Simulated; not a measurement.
# Cu2Ca3Zn2P4As, PBE +U: a self-consistent calculation at fixed positions

Program: an electronic-structure code (development build), plane waves with its own PAW datasets. The cell is a crystal's, with a point defect. It was generated, and needn't be a real material.

## Input

Lengths are in Å, energies in eV and positions fractional. Keys for the starting density, mixing and convergence are left out.

```yaml
crystal:
  lattice:
    - [4.222515, 0.073051, 0.01396]
    - [-2.047994, 3.667807, -0.015016]
    - [0.050538, -0.033593, 15.589419]
  atoms:
    - { symbol: Cu, position: [0.328799, 0.62467, 0.142378] }
    - { symbol: Cu, position: [0.657352, 0.28226, 0.866071] }
    - { symbol: Ca, position: [0.939798, 0.002854, 0.992106] }
    - { symbol: Zn, position: [0.316698, 0.648571, 0.558953] }
    - { symbol: Zn, position: [0.682766, 0.330219, 0.438418] }
    - { symbol: P, position: [0.346462, 0.671232, 0.859008] }
    - { symbol: P, position: [0.620321, 0.273532, 0.117985] }
    - { symbol: Ca, position: [0.957359, 0.00176, 0.264608] }
    - { symbol: Ca, position: [0.986475, 0.979522, 0.743122] }
    - { symbol: P, position: [0.309275, 0.683814, 0.391624] }
    - { symbol: P, position: [0.630837, 0.324738, 0.616094] }
    - { symbol: As, position: [0.133913, 0.138448, 0.487996] }
kpoints:
  mp_grid: { grid: [5, 5, 2], shift: [0.0, 0.5, 0.0] }
magnetization:
  spin_polarized: false
scf:
  occupations: { method: fermi_dirac }
  lower_state_search: "off"
hamiltonian:
  pseudopotentials: { kind: paw }
  xc: pbe
  hubbard:
    projectors: all-electron-ortho-atomic
    sites: [{ species: Cu, l: d, u_eff: 5.54 }]
basis:
  ecutwfc: 420
```

## Result

- Free energy: -33220.5579 eV per cell, -2768.3798 eV per atom (its zero depends on the PAW datasets)
- Energy extrapolated to zero smearing: -33220.4803 eV per cell
- Valence electrons: 127
- k-points at the start of the run: 26
- Spin: not polarised

Electrons near each atom are the smooth valence density's integral over a sphere (radii in Å: Cu 1.40, Ca 1.40, Zn 1.40, P 1.39, As 1.40). The spheres may overlap, only waves up to 11 Å⁻¹ are summed, and the values aren't ionic charges.

| Atom | Electrons |
|---|---|
| Cu 1 | 18.55 |
| Cu 2 | 18.62 |
| Ca 3 | 8.38 |
| Zn 4 | 11.55 |
| Zn 5 | 11.66 |
| P 6 | 4.54 |
| P 7 | 4.43 |
| Ca 8 | 8.36 |
| Ca 9 | 8.40 |
| P 10 | 4.52 |
| P 11 | 4.42 |
| As 12 | 14.43 |

Eigenvalues of the Hubbard occupation matrices (for one spin):

- Cu 1 3d: 0.98 0.98 0.99 0.99 0.99
- Cu 2 3d: 0.98 0.98 0.99 0.99 0.99

Long-wave Fourier components of the smooth valence density, as its integral over the cell times exp(-iG·r), in electrons:

| h k l | d, Å | Re | Im |
|---|---|---|---|
| 0 0 1 | 15.589 | -4.66 | -0.76 |
| 0 0 2 | 7.795 | 16.3 | 4.23 |
| 0 0 3 | 5.196 | -41.7 | -1.34 |
| 0 0 4 | 3.897 | -9.23 | 5.73 |
| 1 0 0 | 3.722 | -3.67 | -5.33 |
| 0 1 0 | 3.703 | -1.55 | -13.3 |
| 1 0 1 | 3.623 | -19.9 | 10.0 |
| 1 0 -1 | 3.618 | 7.77 | 12.1 |
| 1 -1 0 | 3.614 | -1.22 | 8.54 |
| 0 1 -1 | 3.606 | -13.2 | 0.18 |
| 0 1 1 | 3.599 | 11.5 | 10.1 |
| 1 -1 1 | 3.526 | 8.97 | -0.38 |
| 1 -1 -1 | 3.514 | -22.4 | 7.67 |
| 1 0 2 | 3.364 | -31.4 | -4.29 |

This state isn't known to be the ground state.
